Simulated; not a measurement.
# O8Cr2Al2, a composed functional: a self-consistent calculation at fixed positions

Program: an electronic-structure code (development build), plane waves with its own PAW datasets. The cell is a known structure type with other elements put in, then strained and with its atoms displaced. It was generated, and needn't be a real material.

## Input

Lengths are in Å, energies in eV and positions fractional. Keys for the starting density, mixing and convergence are left out.

```yaml
crystal:
  lattice:
    - [4.678071, 2.884314, 0.035248]
    - [4.67564, -2.880324, -0.006478]
    - [0.146067, -0.03369, -4.732733]
  atoms:
    - { symbol: O, position: [0.116183, 0.110802, 0.179399] }
    - { symbol: O, position: [0.897673, 0.84609, 0.800806] }
    - { symbol: Cr, position: [0.219539, 0.300522, 0.509193] }
    - { symbol: Cr, position: [0.752512, 0.736769, 0.519822] }
    - { symbol: O, position: [0.338846, 0.957367, 0.695959] }
    - { symbol: O, position: [0.108218, 0.628828, 0.307462] }
    - { symbol: O, position: [0.606856, 0.086439, 0.346878] }
    - { symbol: O, position: [0.918162, 0.359652, 0.706198] }
    - { symbol: O, position: [0.413239, 0.435427, 0.788243] }
    - { symbol: O, position: [0.600183, 0.585437, 0.260615] }
    - { symbol: Al, position: [0.749717, 0.244581, 0.979551] }
    - { symbol: Al, position: [0.222387, 0.759401, 0.009051] }
kpoints:
  mp_grid: { grid: [4, 4, 4], shift: [0.5, 0.5, 0.5] }
magnetization:
  spin_polarized: false
scf:
  occupations: { method: fermi_dirac }
  lower_state_search: "off"
hamiltonian:
  pseudopotentials: { kind: paw }
  xc:
    exchange: { pbe: { weight: 1.0, kappa: 1.074, mu: 0.1252 } }
    correlation: pbesol
basis:
  ecutwfc: 420
```

## Result

- Free energy: -12244.8688 eV per cell, -1020.4057 eV per atom (its zero depends on the PAW datasets)
- Energy extrapolated to zero smearing: -12244.7981 eV per cell
- Valence electrons: 82
- k-points at the start of the run: 32
- Spin: not polarised

Electrons near each atom are the smooth valence density's integral over a sphere (radii in Å: O 0.95, Cr 1.40, Al 1.40). The spheres may overlap, only waves up to 11 Å⁻¹ are summed, and the values aren't ionic charges.

| Atom | Electrons |
|---|---|
| O 1 | 5.59 |
| O 2 | 5.68 |
| Cr 3 | 14.41 |
| Cr 4 | 14.33 |
| O 5 | 5.55 |
| O 6 | 5.70 |
| O 7 | 5.57 |
| O 8 | 5.71 |
| O 9 | 5.67 |
| O 10 | 5.55 |
| Al 11 | 2.83 |
| Al 12 | 3.35 |

Long-wave Fourier components of the smooth valence density, as its integral over the cell times exp(-iG·r), in electrons:

| h k l | d, Å | Re | Im |
|---|---|---|---|
| 1 0 0 | 4.910 | 3.80 | -1.79 |
| 0 1 0 | 4.904 | -4.13 | 0.54 |
| 0 0 1 | 4.733 | -23.3 | 3.05 |
| 1 1 0 | 4.675 | -18.9 | 0.29 |
| 0 1 1 | 3.452 | 4.54 | -0.48 |
| 1 0 1 | 3.411 | 0.67 | 0.16 |
| 1 0 -1 | 3.403 | 0.61 | -2.93 |
| 1 1 1 | 3.373 | 23.0 | -3.25 |
| 0 1 -1 | 3.361 | 2.88 | -0.24 |
| 1 1 -1 | 3.281 | 22.7 | 0.80 |
| 1 -1 0 | 2.882 | 17.3 | 0.66 |
| 2 1 0 | 2.743 | -4.64 | -1.76 |
| 1 2 0 | 2.740 | -5.95 | -2.12 |
| 1 -1 -1 | 2.478 | -7.26 | -4.95 |

This state isn't known to be the ground state.
